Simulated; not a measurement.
# Li3BrO, a composed functional: a self-consistent calculation at fixed positions

Program: an electronic-structure code (development build), plane waves with its own PAW datasets. The cell matches entry 7223666 of the Crystallography Open Database, at 0.981 times its volume per atom.

## Input

Lengths are in Å, energies in eV and positions fractional. Keys for the starting density, mixing and convergence are left out.

```yaml
crystal:
  lattice:
    - [4.030253, 0.0, 0.0]
    - [0.0, 4.030253, 0.0]
    - [0.0, 0.0, 4.030253]
  atoms:
    - { symbol: Li, position: [0.5, 0.0, 0.0] }
    - { symbol: Li, position: [0.0, 0.5, 0.0] }
    - { symbol: Li, position: [0.0, 0.0, 0.5] }
    - { symbol: Br, position: [0.5, 0.5, 0.5] }
    - { symbol: O, position: [0.0, 0.0, 0.0] }
kpoints:
  mp_grid: { grid: [3, 3, 3], shift: [0, 0, 0] }
magnetization:
  spin_polarized: false
scf:
  occupations: { method: fermi_dirac }
hamiltonian:
  pseudopotentials: { kind: paw }
  xc:
    exchange: pbe
    correlation: pbe
    exx: [{ coeff: 0.351, omega: 1.051 }, { coeff: 0.03 }]
basis:
  ecutwfc: 420
```

## Result

The hybrid ran on the mesh above. Its free energy and density were then corrected to a 5×5×5 mesh, by adding the change that a PBE run showed between the two meshes.

- Free energy: -3972.2248 eV per cell, -794.4450 eV per atom (its zero depends on the PAW datasets)
- Valence electrons: 22
- k-points at the start of the run: 4
- Spin: not polarised

Electrons near each atom are the smooth valence density's integral over a sphere (radii in Å: Li 1.40, Br 1.40, O 0.95). The spheres may overlap, only waves up to 11 Å⁻¹ are summed, and the values aren't ionic charges.

| Atom | Electrons |
|---|---|
| Li 1 | 3.03 |
| Li 2 | 3.03 |
| Li 3 | 3.03 |
| Br 4 | 6.15 |
| O 5 | 5.69 |

Long-wave Fourier components of the smooth valence density, as its integral over the cell times exp(-iG·r), in electrons:

| h k l | d, Å | Re | Im |
|---|---|---|---|
| 0 0 1 | 4.030 | 3.24 | 0.00 |
| 0 1 0 | 4.030 | 3.24 | 0.00 |
| 1 0 0 | 4.030 | 3.24 | 0.00 |
| 0 1 1 | 2.850 | 5.30 | 0.00 |
| 0 1 -1 | 2.850 | 5.30 | 0.00 |
| 1 0 1 | 2.850 | 5.30 | 0.00 |
| 1 0 -1 | 2.850 | 5.30 | 0.00 |
| 1 1 0 | 2.850 | 5.30 | 0.00 |
| 1 -1 0 | 2.850 | 5.30 | 0.00 |
| 1 1 1 | 2.327 | -2.73 | 0.00 |
| 1 1 -1 | 2.327 | -2.73 | 0.00 |
| 1 -1 1 | 2.327 | -2.73 | 0.00 |
| 1 -1 -1 | 2.327 | -2.73 | 0.00 |
| 0 0 2 | 2.015 | 8.29 | 0.00 |

This state isn't known to be the ground state.
